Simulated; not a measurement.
# InTa3N, BLYP: a self-consistent calculation at fixed positions

Program: an electronic-structure code (development build), plane waves with its own PAW datasets. The cell is a known structure type with other elements put in, at an estimated volume. It was generated, and needn't be a real material.

## Input

Lengths are in Å, energies in eV and positions fractional. Keys for the starting density, mixing and convergence are left out.

```yaml
crystal:
  lattice:
    - [4.421647, 0.0, 0.0]
    - [0.0, 4.421647, 0.0]
    - [0.0, 0.0, 4.421647]
  atoms:
    - { symbol: In, position: [0.0, 0.0, 0.0] }
    - { symbol: Ta, position: [0.5, 0.5, 0.0] }
    - { symbol: Ta, position: [0.0, 0.5, 0.5] }
    - { symbol: Ta, position: [0.5, 0.0, 0.5] }
    - { symbol: "N", position: [0.5, 0.5, 0.5] }
kpoints:
  mp_grid: { grid: [4, 4, 4], shift: [0.0, 0.0, 0.0] }
magnetization:
  spin_polarized: false
scf:
  occupations: { method: gaussian, width: 0.0864 }
  lower_state_search: "off"
hamiltonian:
  pseudopotentials: { kind: paw }
  xc: blyp
basis:
  ecutwfc: 420
```

## Result

- Free energy: -35868.2180 eV per cell, -7173.6436 eV per atom (its zero depends on the PAW datasets)
- Energy extrapolated to zero smearing: -35868.2001 eV per cell
- Valence electrons: 57
- k-points at the start of the run: 10
- Spin: not polarised

Electrons near each atom are the smooth valence density's integral over a sphere (radii in Å: In 1.40, Ta 1.40, N 1.02). The spheres may overlap, only waves up to 11 Å⁻¹ are summed, and the values aren't ionic charges.

| Atom | Electrons |
|---|---|
| In 1 | 11.63 |
| Ta 2 | 11.21 |
| Ta 3 | 11.21 |
| Ta 4 | 11.21 |
| N 5 | 5.09 |

Long-wave Fourier components of the smooth valence density, as its integral over the cell times exp(-iG·r), in electrons:

| h k l | d, Å | Re | Im |
|---|---|---|---|
| 0 0 1 | 4.422 | -3.53 | 0.00 |
| 0 1 0 | 4.422 | -3.53 | 0.00 |
| 1 0 0 | 4.422 | -3.53 | 0.00 |
| 0 1 1 | 3.127 | 4.43 | 0.00 |
| 0 1 -1 | 3.127 | 4.43 | 0.00 |
| 1 0 1 | 3.127 | 4.43 | 0.00 |
| 1 0 -1 | 3.127 | 4.43 | 0.00 |
| 1 1 0 | 3.127 | 4.43 | 0.00 |
| 1 -1 0 | 3.127 | 4.43 | 0.00 |
| 1 1 1 | 2.553 | 19.3 | 0.00 |
| 1 1 -1 | 2.553 | 19.3 | 0.00 |
| 1 -1 1 | 2.553 | 19.3 | 0.00 |
| 1 -1 -1 | 2.553 | 19.3 | 0.00 |
| 0 0 2 | 2.211 | 20.5 | 0.00 |

This state isn't known to be the ground state.
